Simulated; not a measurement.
# Y6SiPb2, PBE: a self-consistent calculation at fixed positions

Program: an electronic-structure code (development build), plane waves with its own PAW datasets. The cell is a known structure type with other elements put in, at an estimated volume. It was generated, and needn't be a real material.

## Input

Lengths are in Å, energies in eV and positions fractional. Keys for the starting density, mixing and convergence are left out.

```yaml
crystal:
  lattice:
    - [8.254436, 0.0, 0.0]
    - [-4.127218, 7.148556, 0.0]
    - [0.0, 0.0, 4.242566]
  atoms:
    - { symbol: "Y", position: [0.236, 0.0, 0.0] }
    - { symbol: "Y", position: [0.764, 0.764, 0.0] }
    - { symbol: "Y", position: [0.0, 0.236, 0.0] }
    - { symbol: "Y", position: [0.597, 0.0, 0.5] }
    - { symbol: "Y", position: [0.403, 0.403, 0.5] }
    - { symbol: "Y", position: [0.0, 0.597, 0.5] }
    - { symbol: Si, position: [0.0, 0.0, 0.5] }
    - { symbol: Pb, position: [0.3333, 0.6667, 0.0] }
    - { symbol: Pb, position: [0.6667, 0.3333, 0.0] }
kpoints:
  mp_grid: { grid: [3, 3, 4], shift: [0.0, 0.0, 0.5] }
magnetization:
  spin_polarized: false
scf:
  occupations: { method: fermi_dirac }
  lower_state_search: "off"
hamiltonian:
  pseudopotentials: { kind: paw }
  xc: pbe
basis:
  ecutwfc: 420
```

## Result

- Free energy: -47545.3286 eV per cell, -5282.8143 eV per atom (its zero depends on the PAW datasets)
- Energy extrapolated to zero smearing: -47545.0925 eV per cell
- Valence electrons: 98
- k-points at the start of the run: 8
- Spin: not polarised

Electrons near each atom are the smooth valence density's integral over a sphere (radii in Å: Y 1.40, Si 1.40, Pb 1.40). The spheres may overlap, only waves up to 11 Å⁻¹ are summed, and the values aren't ionic charges.

| Atom | Electrons |
|---|---|
| Y 1 | 8.93 |
| Y 2 | 8.93 |
| Y 3 | 8.93 |
| Y 4 | 8.81 |
| Y 5 | 8.81 |
| Y 6 | 8.81 |
| Si 7 | 3.40 |
| Pb 8 | 12.23 |
| Pb 9 | 12.23 |

Long-wave Fourier components of the smooth valence density, as its integral over the cell times exp(-iG·r), in electrons:

| h k l | d, Å | Re | Im |
|---|---|---|---|
| 1 0 0 | 7.149 | -4.03 | 0.00 |
| 0 1 0 | 7.149 | -4.03 | 0.00 |
| 1 -1 0 | 7.149 | -4.04 | 0.00 |
| 0 0 1 | 4.243 | 18.0 | 0.00 |
| 1 1 0 | 4.127 | 7.04 | 1.86 |
| 2 -1 0 | 4.127 | 7.04 | -1.86 |
| 1 -2 0 | 4.127 | 7.04 | 1.86 |
| 0 1 1 | 3.648 | 0.86 | 0.00 |
| 0 1 -1 | 3.648 | 0.86 | 0.00 |
| 1 0 1 | 3.648 | 0.86 | 0.00 |
| 1 0 -1 | 3.648 | 0.86 | 0.00 |
| 1 -1 1 | 3.648 | 0.85 | 0.00 |
| 1 -1 -1 | 3.648 | 0.85 | 0.00 |
| 2 0 0 | 3.574 | -2.69 | 0.00 |

This state isn't known to be the ground state.
